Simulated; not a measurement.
# H4PtRb2, a composed functional: a self-consistent calculation at fixed positions

Program: an electronic-structure code (development build), plane waves with its own PAW datasets. The cell is a known structure type with other elements put in, at an estimated volume. It was generated, and needn't be a real material.

## Input

Lengths are in Å, energies in eV and positions fractional. Keys for the starting density, mixing and convergence are left out.

```yaml
crystal:
  lattice:
    - [-3.005905, 3.005905, 3.878587]
    - [3.005905, -3.005905, 3.878587]
    - [3.005905, 3.005905, -3.878587]
  atoms:
    - { symbol: H, position: [0.214, 0.214, 0.428] }
    - { symbol: H, position: [0.214, 0.786, 0.0] }
    - { symbol: H, position: [0.786, 0.786, 0.572] }
    - { symbol: H, position: [0.786, 0.214, 0.0] }
    - { symbol: Pt, position: [0.0, 0.0, 0.0] }
    - { symbol: Rb, position: [0.75, 0.25, 0.5] }
    - { symbol: Rb, position: [0.25, 0.75, 0.5] }
kpoints:
  mp_grid: { grid: [2, 2, 3], shift: [0, 0, 0] }
magnetization:
  spin_polarized: false
scf:
  occupations: { method: fermi_dirac, width: 0.0398 }
hamiltonian:
  pseudopotentials: { kind: paw }
  xc:
    exchange: pbe
    correlation: pbe
    exx: [{ coeff: 0.332, omega: 1.162 }, { coeff: 0.04 }]
basis:
  ecutwfc: 420
```

## Result

The hybrid ran on the mesh above. Its free energy and density were then corrected to a 4×4×4 mesh, by adding the change that a PBE run showed between the two meshes.

- Free energy: -19130.2240 eV per cell, -2732.8891 eV per atom (its zero depends on the PAW datasets)
- Valence electrons: 40
- k-points at the start of the run: 6
- Spin: not polarised

Electrons near each atom are the smooth valence density's integral over a sphere (radii in Å: H 0.66, Pt 1.40, Rb 1.40). The spheres may overlap, only waves up to 11 Å⁻¹ are summed, and the values aren't ionic charges.

| Atom | Electrons |
|---|---|
| H 1 | 0.64 |
| H 2 | 0.64 |
| H 3 | 0.64 |
| H 4 | 0.64 |
| Pt 5 | 17.00 |
| Rb 6 | 7.48 |
| Rb 7 | 7.48 |

Long-wave Fourier components of the smooth valence density, as its integral over the cell times exp(-iG·r), in electrons:

| h k l | d, Å | Re | Im |
|---|---|---|---|
| 1 0 -1 | 4.752 | 15.5 | 0.00 |
| 0 1 0 | 4.752 | 15.5 | 0.00 |
| 0 1 -1 | 4.752 | 15.5 | 0.00 |
| 1 0 0 | 4.752 | 15.5 | 0.00 |
| 1 -1 0 | 4.251 | 2.31 | 0.00 |
| 0 0 1 | 4.251 | 2.31 | 0.00 |
| 1 1 -1 | 3.879 | 5.67 | 0.00 |
| 1 -1 -1 | 3.006 | 16.6 | 0.00 |
| 1 -1 1 | 3.006 | 16.6 | 0.00 |
| 2 0 -1 | 2.865 | 18.3 | 0.00 |
| 0 2 -1 | 2.865 | 18.3 | 0.00 |
| 1 1 0 | 2.865 | 18.3 | 0.00 |
| 1 1 -2 | 2.865 | 18.3 | 0.00 |
| 0 1 1 | 2.540 | 8.48 | 0.00 |

This state isn't known to be the ground state.
